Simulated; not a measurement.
# Na2Rh2O4, a composed functional: a self-consistent calculation at fixed positions

Program: an electronic-structure code (development build), plane waves with its own PAW datasets. The cell is a known structure type with other elements put in, at an estimated volume. It was generated, and needn't be a real material.

## Input

Lengths are in Å, energies in eV and positions fractional. Keys for the starting density, mixing and convergence are left out.

```yaml
crystal:
  lattice:
    - [3.79738005, 0.0, 0.0]
    - [1.89869002, -5.54312571, 0.0]
    - [0.0, 0.0, -5.54166339]
  atoms:
    - { symbol: Na, position: [0.312, 0.376, 0.75] }
    - { symbol: Na, position: [0.688, 0.624, 0.25] }
    - { symbol: Rh, position: [0.984, 0.032, 0.75] }
    - { symbol: Rh, position: [0.016, 0.968, 0.25] }
    - { symbol: O, position: [0.118, 0.764, 0.0] }
    - { symbol: O, position: [0.882, 0.236, 0.5] }
    - { symbol: O, position: [0.882, 0.236, 0.0] }
    - { symbol: O, position: [0.118, 0.764, 0.5] }
kpoints:
  mp_grid: { grid: [5, 3, 3], shift: [0.0, 0.5, 0.0] }
magnetization:
  spin_polarized: false
scf:
  occupations: { method: cold, width: 0.0523 }
  lower_state_search: "off"
hamiltonian:
  pseudopotentials: { kind: paw }
  xc: { exchange: b88, correlation: pbe }
basis:
  ecutwfc: 420
```

## Result

- Free energy: -18086.8607 eV per cell, -2260.8576 eV per atom (its zero depends on the PAW datasets)
- Energy extrapolated to zero smearing: -18086.8599 eV per cell
- Valence electrons: 76
- k-points at the start of the run: 16
- Spin: not polarised

Electrons near each atom are the smooth valence density's integral over a sphere (radii in Å: Na 1.40, Rh 1.40, O 0.95). The spheres may overlap, only waves up to 11 Å⁻¹ are summed, and the values aren't ionic charges.

| Atom | Electrons |
|---|---|
| Na 1 | 8.38 |
| Na 2 | 8.38 |
| Rh 3 | 17.23 |
| Rh 4 | 17.23 |
| O 5 | 5.73 |
| O 6 | 5.73 |
| O 7 | 5.73 |
| O 8 | 5.73 |

Long-wave Fourier components of the smooth valence density, as the integral over the cell of the density times exp(-iG·r), in electrons:

| h k l | d, Å | Re | Im |
|---|---|---|---|
| 0 1 0 | 5.543 | 19.1 | 0.00 |
| 0 1 1 | 3.919 | 15.4 | 0.00 |
| 0 1 -1 | 3.919 | -15.4 | 0.00 |
| 1 0 0 | 3.592 | 32.7 | 0.00 |
| 1 1 0 | 3.592 | 32.7 | 0.00 |
| 1 0 1 | 3.014 | 10.3 | 0.00 |
| 1 0 -1 | 3.014 | -10.3 | 0.00 |
| 1 1 1 | 3.014 | -10.3 | 0.00 |
| 1 1 -1 | 3.014 | 10.3 | 0.00 |
| 0 2 0 | 2.772 | 1.77 | 0.00 |
| 0 0 2 | 2.771 | -16.0 | 0.00 |
| 1 2 0 | 2.648 | 19.5 | 0.00 |
| 1 -1 0 | 2.648 | 19.5 | 0.00 |
| 0 2 1 | 2.479 | -5.10 | 0.00 |

This state isn't known to be the ground state.
